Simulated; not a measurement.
# Ga4BaP, r2SCAN with spin-orbit coupling: a self-consistent calculation at fixed positions

Program: an electronic-structure code (development build), plane waves with its own PAW datasets. The cell is a crystal's, with a point defect. It was generated, and needn't be a real material.

## Input

Lengths are in Å, energies in eV and positions fractional. Keys for the starting density, mixing and convergence are left out.

```yaml
crystal:
  lattice:
    - [-0.001275, 4.813936, 0.034749]
    - [4.76553, -0.001275, 0.025238]
    - [2.352213, 2.365142, -5.63228]
  atoms:
    - { symbol: Ga, position: [0.756615, 0.241074, 0.503867] }
    - { symbol: Ga, position: [0.250139, 0.747123, 0.508642] }
    - { symbol: Ga, position: [0.366524, 0.380145, 0.257285] }
    - { symbol: Ga, position: [0.608065, 0.608488, 0.760187] }
    - { symbol: Ba, position: [0.013556, 0.021731, 0.990101] }
    - { symbol: P, position: [0.626163, 0.604352, 0.468081] }
kpoints:
  mp_grid: { grid: [4, 4, 3], shift: [0.0, 0.5, 0.5] }
magnetization:
  noncollinear: true
  spin_orbit: true
scf:
  occupations: { method: fermi_dirac }
hamiltonian:
  pseudopotentials: { kind: paw_fr }
  xc: r2scan
basis:
  ecutwfc: 500
```

## Result

- Free energy: -21856.0642 eV per cell, -3642.6774 eV per atom (its zero depends on the PAW datasets)
- Energy extrapolated to zero smearing: -21856.0298 eV per cell
- Valence electrons: 67
- k-points at the start of the run: 24
- Spin: spinor wavefunctions, with every site's spin moment under 0.01 μB

Electrons near each atom are the smooth valence density's integral over a sphere (radii in Å: Ga 1.40, Ba 1.40, P 1.39). The spheres may overlap, only waves up to 11 Å⁻¹ are summed, and the values aren't ionic charges.

| Atom | Electrons |
|---|---|
| Ga 1 | 12.72 |
| Ga 2 | 12.57 |
| Ga 3 | 11.96 |
| Ga 4 | 12.59 |
| Ba 5 | 7.42 |
| P 6 | 6.52 |

Long-wave Fourier components of the smooth valence density, as its integral over the cell times exp(-iG·r), in electrons:

| h k l | d, Å | Re | Im |
|---|---|---|---|
| 0 0 1 | 5.662 | -19.6 | 0.57 |
| 1 0 0 | 4.453 | -11.6 | 0.57 |
| 0 1 0 | 4.409 | -12.7 | 0.66 |
| 1 0 1 | 4.407 | -6.74 | -2.27 |
| 0 1 1 | 4.376 | -6.55 | -1.54 |
| 1 -1 0 | 3.388 | 6.39 | 1.86 |
| 1 1 1 | 3.385 | 3.22 | 3.22 |
| 1 0 -1 | 2.991 | 16.0 | -0.42 |
| 0 1 -1 | 2.974 | 16.2 | -0.99 |
| 1 0 2 | 2.950 | 14.2 | 0.46 |
| 0 1 2 | 2.944 | 15.7 | -0.65 |
| 1 1 0 | 2.929 | 23.0 | -2.00 |
| 1 -1 -1 | 2.910 | 18.8 | 0.17 |
| 1 -1 1 | 2.904 | 20.1 | -1.46 |

This state isn't known to be the ground state.
